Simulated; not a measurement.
# PbCsBr3Cu2Ga2S4, r2SCAN: a self-consistent calculation at fixed positions

Program: an electronic-structure code (development build), plane waves with its own PAW datasets. The cell is a stack of two films. It was generated, and needn't be a real material.

## Input

Lengths are in Å, energies in eV and positions fractional. Keys for the starting density, mixing and convergence are left out.

```yaml
crystal:
  lattice:
    - [5.407353, 0.077323, -0.032027]
    - [0.077323, 5.425812, -0.146161]
    - [-0.065015, -0.296703, 10.543499]
  atoms:
    - { symbol: Pb, position: [0.905357, 0.925049, 0.391041] }
    - { symbol: Cs, position: [0.424473, 0.380467, 0.141119] }
    - { symbol: Br, position: [0.404398, 0.840667, 0.401761] }
    - { symbol: Br, position: [0.897135, 0.356281, 0.379119] }
    - { symbol: Br, position: [0.945236, 0.910909, 0.138606] }
    - { symbol: Cu, position: [0.536721, 0.400995, 0.819436] }
    - { symbol: Cu, position: [0.064293, 0.465227, 0.606887] }
    - { symbol: Ga, position: [0.075561, 0.895455, 0.82144] }
    - { symbol: Ga, position: [0.620456, 0.971731, 0.617417] }
    - { symbol: S, position: [0.766289, 0.655777, 0.708759] }
    - { symbol: S, position: [0.28281, 0.684263, 0.934306] }
    - { symbol: S, position: [0.334092, 0.138497, 0.70589] }
    - { symbol: S, position: [0.858221, 0.157983, 0.91295] }
kpoints:
  mp_grid: { grid: [4, 4, 2], shift: [0.0, 0.5, 0.5] }
magnetization:
  spin_polarized: false
scf:
  occupations: { method: gaussian, width: 0.274 }
  lower_state_search: "off"
hamiltonian:
  pseudopotentials: { kind: paw }
  xc: r2scan
basis:
  ecutwfc: 500
```

## Result

- Free energy: -50455.6867 eV per cell, -3881.2067 eV per atom (its zero depends on the PAW datasets)
- Energy extrapolated to zero smearing: -50455.6446 eV per cell
- Valence electrons: 132
- k-points at the start of the run: 16
- Spin: not polarised

Electrons near each atom are the smooth valence density's integral over a sphere (radii in Å: Pb 1.40, Cs 1.40, Br 1.40, Cu 1.40, Ga 1.40, S 1.32). The spheres may overlap, only waves up to 11 Å⁻¹ are summed, and the values aren't ionic charges.

| Atom | Electrons |
|---|---|
| Pb 1 | 12.21 |
| Cs 2 | 6.71 |
| Br 3 | 6.24 |
| Br 4 | 6.35 |
| Br 5 | 6.11 |
| Cu 6 | 18.88 |
| Cu 7 | 18.44 |
| Ga 8 | 12.88 |
| Ga 9 | 12.62 |
| S 10 | 5.63 |
| S 11 | 5.60 |
| S 12 | 5.78 |
| S 13 | 5.50 |

Long-wave Fourier components of the smooth valence density, as its integral over the cell times exp(-iG·r), in electrons:

| h k l | d, Å | Re | Im |
|---|---|---|---|
| 0 0 1 | 10.531 | -14.2 | 36.2 |
| 0 1 0 | 5.418 | -0.26 | -0.18 |
| 1 0 0 | 5.405 | 9.73 | 4.88 |
| 0 0 2 | 5.266 | -13.5 | 6.83 |
| 0 1 -1 | 4.929 | -9.74 | 7.95 |
| 1 0 -1 | 4.830 | -16.4 | 0.94 |
| 1 0 1 | 4.788 | -10.5 | -15.1 |
| 0 1 1 | 4.714 | 1.88 | -16.4 |
| 0 1 -2 | 3.884 | 6.85 | -5.15 |
| 1 1 0 | 3.881 | 9.46 | 21.8 |
| 1 0 -2 | 3.793 | 13.4 | 0.89 |
| 1 -1 0 | 3.774 | 5.20 | -2.06 |
| 1 0 2 | 3.751 | 5.51 | -3.29 |
| 1 1 -1 | 3.699 | 40.7 | 4.46 |

This state isn't known to be the ground state.
